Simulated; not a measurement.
# Ga4Ba, PBE: a self-consistent calculation at fixed positions

Program: an electronic-structure code (development build), plane waves with its own PAW datasets. The cell is disordered. It was generated, and needn't be a real material.

## Input

Lengths are in Å, energies in eV and positions fractional. Keys for the starting density, mixing and convergence are left out.

```yaml
crystal:
  lattice:
    - [5.314753, -0.129709, 1.020276]
    - [0.620498, 4.870561, 0.692182]
    - [-0.592605, -0.194367, 4.460037]
  atoms:
    - { symbol: Ga, position: [0.042697, 0.151644, 0.875281] }
    - { symbol: Ga, position: [0.373151, 0.49165, 0.775254] }
    - { symbol: Ga, position: [0.605165, 0.179134, 0.173193] }
    - { symbol: Ga, position: [0.497054, 0.976287, 0.697045] }
    - { symbol: Ba, position: [0.936683, 0.62106, 0.333635] }
kpoints:
  mp_grid: { grid: [4, 4, 4], shift: [0.0, 0.5, 0.0] }
magnetization:
  spin_polarized: false
scf:
  occupations: { method: fermi_dirac }
  lower_state_search: "off"
hamiltonian:
  pseudopotentials: { kind: paw }
  xc: pbe
basis:
  ecutwfc: 420
```

## Result

- Free energy: -21082.0839 eV per cell, -4216.4168 eV per atom (its zero depends on the PAW datasets)
- Energy extrapolated to zero smearing: -21082.0374 eV per cell
- Valence electrons: 62
- k-points at the start of the run: 32
- Spin: not polarised

Electrons near each atom are the smooth valence density's integral over a sphere (radii in Å: Ga 1.40, Ba 1.40). The spheres may overlap, only waves up to 11 Å⁻¹ are summed, and the values aren't ionic charges.

| Atom | Electrons |
|---|---|
| Ga 1 | 11.98 |
| Ga 2 | 12.11 |
| Ga 3 | 12.13 |
| Ga 4 | 12.14 |
| Ba 5 | 7.47 |

Long-wave Fourier components of the smooth valence density, as the integral over the cell of the density times exp(-iG·r), in electrons:

| h k l | d, Å | Re | Im |
|---|---|---|---|
| 1 0 0 | 5.364 | -11.1 | -1.72 |
| 0 1 0 | 4.906 | 6.48 | -13.6 |
| 0 0 1 | 4.484 | 7.91 | 13.9 |
| 1 1 0 | 3.862 | -2.31 | 8.17 |
| 1 0 1 | 3.526 | 19.1 | -6.93 |
| 0 1 1 | 3.437 | 2.24 | -9.32 |
| 1 -1 0 | 3.419 | -5.35 | 5.84 |
| 1 0 -1 | 3.360 | -12.2 | 4.85 |
| 0 1 -1 | 3.196 | 3.26 | -13.3 |
| 1 1 1 | 3.070 | 18.5 | -0.26 |
| 1 1 -1 | 2.801 | -1.00 | -1.22 |
| 1 -1 -1 | 2.745 | 21.8 | -6.77 |
| 1 -1 1 | 2.694 | -10.6 | 14.4 |
| 2 0 0 | 2.682 | 19.6 | -1.89 |

This state isn't known to be the ground state.
